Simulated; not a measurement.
# PbWS3, PBE with spin-orbit coupling: a self-consistent calculation at fixed positions

Program: an electronic-structure code (development build), plane waves with its own PAW datasets. The cell is a known structure type with other elements put in, then strained and with its atoms displaced. It was generated, and needn't be a real material.

## Input

Lengths are in Å, energies in eV and positions fractional. Keys for the starting density, mixing and convergence are left out.

```yaml
crystal:
  lattice:
    - [4.606824, -0.010557, -0.03321]
    - [-0.010557, 4.622048, -0.018025]
    - [-0.034746, -0.018859, 4.825252]
  atoms:
    - { symbol: Pb, position: [0.982325, 0.009959, 0.966418] }
    - { symbol: W, position: [0.499512, 0.481422, 0.568355], spin: 1, spin_axis: [0.99997, -0.00229, -0.00721] }
    - { symbol: S, position: [0.504718, 0.478502, 0.121206] }
    - { symbol: S, position: [0.465414, 0.042311, 0.576432] }
    - { symbol: S, position: [0.025791, 0.485354, 0.606935] }
kpoints:
  mp_grid: { grid: [4, 4, 4], shift: [0.5, 0.5, 0.5] }
magnetization:
  noncollinear: true
  spin_orbit: true
scf:
  occupations: { method: gaussian, width: 0.0101 }
hamiltonian:
  pseudopotentials: { kind: paw_fr }
  xc: pbe
basis:
  ecutwfc: 420
```

## Result

- Free energy: -25060.1087 eV per cell, -5012.0217 eV per atom (its zero depends on the PAW datasets)
- Energy extrapolated to zero smearing: -25060.1086 eV per cell
- Valence electrons: 46
- k-points at the start of the run: 64
- Spin: spinor wavefunctions
- Total spin moment of the cell: about (0.0, 0.0, 0.0) μB

Electrons near each atom are the smooth valence density's integral over a sphere (radii in Å: Pb 1.40, W 1.40, S 1.32). The spheres may overlap, only waves up to 11 Å⁻¹ are summed, and the values aren't ionic charges. The spin moments are the program's own, under a smooth weight round each atom that overlaps its neighbours', so an atom can show some of a neighbour's spin and they needn't add up to the total.

| Atom | Electrons | Spin moment (x, y, z), μB |
|---|---|---|
| Pb 1 | 11.86 | 0.00, 0.00, 0.00 |
| W 2 | 13.15 | 0.01, -0.01, -0.01 |
| S 3 | 5.56 | 0.00, 0.00, 0.00 |
| S 4 | 5.82 | 0.00, 0.00, 0.00 |
| S 5 | 5.66 | 0.00, 0.00, 0.00 |

Long-wave Fourier components of the smooth valence density, as its integral over the cell times exp(-iG·r), in electrons:

| h k l | d, Å | Re | Im |
|---|---|---|---|
| 0 0 1 | 4.825 | -3.45 | 8.31 |
| 0 1 0 | 4.622 | -4.36 | -3.97 |
| 1 0 0 | 4.606 | -4.31 | -0.37 |
| 1 0 -1 | 3.356 | 13.0 | 0.95 |
| 0 1 -1 | 3.351 | 12.2 | 1.08 |
| 0 1 1 | 3.325 | 13.7 | 1.05 |
| 1 0 1 | 3.308 | 13.9 | 2.97 |
| 1 -1 0 | 3.270 | 13.2 | -0.68 |
| 1 1 0 | 3.255 | 12.9 | 2.12 |
| 1 1 -1 | 2.718 | 6.29 | -0.68 |
| 1 -1 -1 | 2.713 | 5.49 | 1.76 |
| 1 -1 1 | 2.701 | 5.37 | 2.33 |
| 1 1 1 | 2.679 | 5.26 | -0.39 |
| 0 0 2 | 2.412 | 10.2 | -6.36 |

This state isn't known to be the ground state.
